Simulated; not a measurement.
# TmK3O8V2, r2SCAN: a self-consistent calculation at fixed positions

Program: an electronic-structure code (development build), plane waves with its own PAW datasets. The cell is strained, with displaced atoms. It was generated, and needn't be a real material.

## Input

Lengths are in Å, energies in eV and positions fractional. Keys for the starting density, mixing and convergence are left out.

```yaml
crystal:
  lattice:
    - [5.96599578, -0.02860255, -0.03471434]
    - [-3.00776842, 5.21643124, -0.04587055]
    - [-0.04489233, -0.09441483, 7.84745812]
  atoms:
    - { symbol: Tm, position: [0.99493998, 0.00028488, 0.49487797] }
    - { symbol: K, position: [0.66662311, 0.32915449, 0.70591191] }
    - { symbol: K, position: [0.33166848, 0.67275309, 0.29635348] }
    - { symbol: O, position: [0.66812982, 0.3372399, 0.03402757] }
    - { symbol: O, position: [0.33456281, 0.66775592, 0.9631039] }
    - { symbol: O, position: [0.17443347, 0.82518569, 0.67142118] }
    - { symbol: O, position: [0.17167808, 0.34867823, 0.67091357] }
    - { symbol: O, position: [0.64872192, 0.82808483, 0.67410892] }
    - { symbol: O, position: [0.82894695, 0.17302136, 0.33368985] }
    - { symbol: O, position: [0.34904255, 0.17395051, 0.33382313] }
    - { symbol: O, position: [0.82910566, 0.64652553, 0.32811626] }
    - { symbol: V, position: [0.66860371, 0.33581146, 0.25516131] }
    - { symbol: V, position: [0.34348971, 0.66802275, 0.74554258] }
    - { symbol: K, position: [0.99584365, 0.99422874, 0.00227351] }
kpoints:
  mp_grid: { grid: [4, 4, 3], shift: [0.5, 0.5, 0.5] }
magnetization:
  spin_polarized: false
scf:
  occupations: { method: fermi_dirac }
  lower_state_search: standard
hamiltonian:
  pseudopotentials: { kind: paw }
  xc: r2scan
basis:
  ecutwfc: 500
```

## Result

- Free energy: -27948.5471 eV per cell, -1996.3248 eV per atom (its zero depends on the PAW datasets)
- Energy extrapolated to zero smearing: -27948.3574 eV per cell
- Valence electrons: 124
- k-points at the start of the run: 24
- Spin: not polarised

Electrons near each atom are the smooth valence density's integral over a sphere (radii in Å: Tm 1.40, K 1.40, O 0.95, V 1.40). The spheres may overlap, only waves up to 11 Å⁻¹ are summed, and the values aren't ionic charges.

| Atom | Electrons |
|---|---|
| Tm 1 | 20.90 |
| K 2 | 7.85 |
| K 3 | 7.85 |
| O 4 | 5.64 |
| O 5 | 5.66 |
| O 6 | 5.69 |
| O 7 | 5.73 |
| O 8 | 5.77 |
| O 9 | 5.73 |
| O 10 | 5.71 |
| O 11 | 5.76 |
| V 12 | 14.31 |
| V 13 | 14.55 |
| K 14 | 7.78 |

Long-wave Fourier components of the smooth valence density, as its integral over the cell times exp(-iG·r), in electrons:

| h k l | d, Å | Re | Im |
|---|---|---|---|
| 0 0 1 | 7.845 | -23.9 | -0.40 |
| 0 1 0 | 5.201 | 7.20 | 0.35 |
| 1 -1 0 | 5.197 | 6.68 | 0.80 |
| 1 0 0 | 5.153 | 6.76 | 1.06 |
| 0 1 -1 | 4.384 | 0.23 | 1.08 |
| 1 0 -1 | 4.352 | -34.1 | 1.50 |
| 1 -1 1 | 4.336 | -34.6 | -1.02 |
| 1 -1 -1 | 4.329 | 1.90 | -0.44 |
| 0 1 1 | 4.287 | -34.2 | 0.35 |
| 1 0 1 | 4.264 | 0.29 | -1.80 |
| 0 0 2 | 3.923 | -12.8 | 1.77 |
| 0 1 -2 | 3.169 | 28.0 | -1.36 |
| 1 0 -2 | 3.155 | 28.4 | -0.50 |
| 1 -1 2 | 3.134 | 28.1 | 0.85 |

This state isn't known to be the ground state.
